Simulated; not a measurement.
# O6InLi6, PBE: a self-consistent calculation at fixed positions

Program: an electronic-structure code (development build), plane waves with its own PAW datasets. The cell is a known structure type with other elements put in, then strained and with its atoms displaced. It was generated, and needn't be a real material.

## Input

Lengths are in Å, energies in eV and positions fractional. Keys for the starting density, mixing and convergence are left out.

```yaml
crystal:
  lattice:
    - [4.097511, 2.495334, 2.449055]
    - [-3.997903, 2.419727, 2.353864]
    - [-0.015674, -4.975011, 2.46033]
  atoms:
    - { symbol: O, position: [0.275168, 0.879557, 0.276986] }
    - { symbol: O, position: [0.306605, 0.293811, 0.866214] }
    - { symbol: O, position: [0.859179, 0.307933, 0.304318] }
    - { symbol: O, position: [0.695875, 0.117475, 0.696709] }
    - { symbol: O, position: [0.122921, 0.735172, 0.677332] }
    - { symbol: O, position: [0.723138, 0.709084, 0.137973] }
    - { symbol: In, position: [0.012268, 0.029704, 0.037664] }
    - { symbol: Li, position: [0.33461, 0.689252, 0.990181] }
    - { symbol: Li, position: [0.982744, 0.34642, 0.700823] }
    - { symbol: Li, position: [0.626572, 0.969685, 0.346751] }
    - { symbol: Li, position: [0.64944, 0.318286, 0.013946] }
    - { symbol: Li, position: [0.021684, 0.676783, 0.361739] }
    - { symbol: Li, position: [0.370056, 0.019725, 0.665815] }
kpoints:
  mp_grid: { grid: [4, 4, 4], shift: [0.5, 0.0, 0.0] }
magnetization:
  spin_polarized: false
scf:
  occupations: { method: fermi_dirac }
  lower_state_search: "off"
hamiltonian:
  pseudopotentials: { kind: paw }
  xc: pbe
basis:
  ecutwfc: 420
```

## Result

- Free energy: -10231.8789 eV per cell, -787.0676 eV per atom (its zero depends on the PAW datasets)
- Energy extrapolated to zero smearing: -10231.6778 eV per cell
- Valence electrons: 67
- k-points at the start of the run: 32
- Spin: not polarised

Electrons near each atom are the smooth valence density's integral over a sphere (radii in Å: O 0.95, In 1.40, Li 1.40). The spheres may overlap, only waves up to 11 Å⁻¹ are summed, and the values aren't ionic charges.

| Atom | Electrons |
|---|---|
| O 1 | 5.66 |
| O 2 | 5.55 |
| O 3 | 5.52 |
| O 4 | 5.59 |
| O 5 | 5.53 |
| O 6 | 5.52 |
| In 7 | 11.40 |
| Li 8 | 3.93 |
| Li 9 | 3.93 |
| Li 10 | 4.36 |
| Li 11 | 4.48 |
| Li 12 | 5.08 |
| Li 13 | 4.93 |

Long-wave Fourier components of the smooth valence density, as its integral over the cell times exp(-iG·r), in electrons:

| h k l | d, Å | Re | Im |
|---|---|---|---|
| 0 0 1 | 5.237 | 10.2 | -2.49 |
| 1 0 0 | 5.133 | 10.9 | -0.60 |
| 0 1 0 | 4.989 | 13.2 | -1.05 |
| 1 0 -1 | 4.260 | -4.90 | 1.85 |
| 0 1 -1 | 4.191 | -5.48 | -1.43 |
| 1 -1 0 | 4.046 | -5.67 | -2.66 |
| 1 1 -1 | 3.286 | 19.5 | -0.77 |
| 1 0 1 | 3.266 | 8.24 | -3.75 |
| 1 1 0 | 3.241 | 8.63 | -1.09 |
| 0 1 1 | 3.222 | 9.78 | -3.39 |
| 1 -1 1 | 3.208 | 18.1 | -0.37 |
| 1 -1 -1 | 3.196 | 19.8 | 2.83 |
| 1 0 -2 | 2.625 | -4.00 | 2.52 |
| 0 0 2 | 2.618 | -7.65 | -4.11 |

This state isn't known to be the ground state.
